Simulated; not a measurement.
# Bi2Rb2Y2Se6, a composed functional: a self-consistent calculation at fixed positions

Program: an electronic-structure code (development build), plane waves with its own PAW datasets. The cell is a known structure type with other elements put in, then strained and with its atoms displaced. It was generated, and needn't be a real material.

## Input

Lengths are in Å, energies in eV and positions fractional. Keys for the starting density, mixing and convergence are left out.

```yaml
crystal:
  lattice:
    - [4.10823, 0.054417, 0.100647]
    - [1.952055, -8.009136, 0.193468]
    - [-0.262116, 0.198771, -11.44127]
  atoms:
    - { symbol: Bi, position: [0.382399, 0.113702, 0.753951] }
    - { symbol: Bi, position: [0.517625, 0.924231, 0.248583] }
    - { symbol: Rb, position: [0.694189, 0.528381, 0.767867] }
    - { symbol: Rb, position: [0.263026, 0.485695, 0.249361] }
    - { symbol: "Y", position: [0.035483, 0.024877, 0.025681] }
    - { symbol: "Y", position: [0.048331, 0.977056, 0.487549] }
    - { symbol: Se, position: [0.364156, 0.240159, 0.965514] }
    - { symbol: Se, position: [0.579875, 0.756904, 0.444628] }
    - { symbol: Se, position: [0.589069, 0.76676, 0.056824] }
    - { symbol: Se, position: [0.407795, 0.243692, 0.559305] }
    - { symbol: Se, position: [0.097205, 0.893471, 0.749755] }
    - { symbol: Se, position: [0.956581, 0.140775, 0.246719] }
kpoints:
  mp_grid: { grid: [5, 3, 2], shift: [0.5, 0.0, 0.5] }
magnetization:
  spin_polarized: false
scf:
  occupations: { method: fermi_dirac }
  lower_state_search: "off"
hamiltonian:
  pseudopotentials: { kind: paw }
  xc:
    exchange: { pbe: { weight: 1.0, kappa: 1.299, mu: 0.1591 } }
    correlation: pbe
basis:
  ecutwfc: 420
```

## Result

- Free energy: -71337.8895 eV per cell, -5944.8241 eV per atom (its zero depends on the PAW datasets)
- Energy extrapolated to zero smearing: -71337.7920 eV per cell
- Valence electrons: 166
- k-points at the start of the run: 15
- Spin: not polarised

Electrons near each atom are the smooth valence density's integral over a sphere (radii in Å: Bi 1.40, Rb 1.40, Y 1.40, Se 1.40). The spheres may overlap, only waves up to 11 Å⁻¹ are summed, and the values aren't ionic charges.

| Atom | Electrons |
|---|---|
| Bi 1 | 13.11 |
| Bi 2 | 13.07 |
| Rb 3 | 7.45 |
| Rb 4 | 7.46 |
| Y 5 | 8.98 |
| Y 6 | 8.88 |
| Se 7 | 15.18 |
| Se 8 | 15.18 |
| Se 9 | 15.14 |
| Se 10 | 15.08 |
| Se 11 | 15.18 |
| Se 12 | 15.22 |

Long-wave Fourier components of the smooth valence density, as its integral over the cell times exp(-iG·r), in electrons:

| h k l | d, Å | Re | Im |
|---|---|---|---|
| 0 0 1 | 11.426 | 2.28 | -4.24 |
| 0 1 0 | 8.030 | 50.9 | -4.51 |
| 0 1 -1 | 6.685 | -9.57 | -1.90 |
| 0 1 1 | 6.461 | 11.1 | -5.48 |
| 0 0 2 | 5.713 | -4.64 | -4.09 |
| 0 1 -2 | 4.737 | -3.85 | 5.29 |
| 0 1 2 | 4.578 | -12.2 | -1.22 |
| 0 2 0 | 4.015 | -19.3 | -1.74 |
| 1 0 0 | 4.002 | -25.1 | -17.2 |
| 1 1 0 | 3.950 | -14.4 | -16.7 |
| 0 2 -1 | 3.832 | 2.43 | -4.28 |
| 1 0 -1 | 3.823 | -14.3 | -0.85 |
| 0 0 3 | 3.809 | 0.07 | -7.36 |
| 1 1 -1 | 3.799 | 8.84 | -4.51 |

This state isn't known to be the ground state.
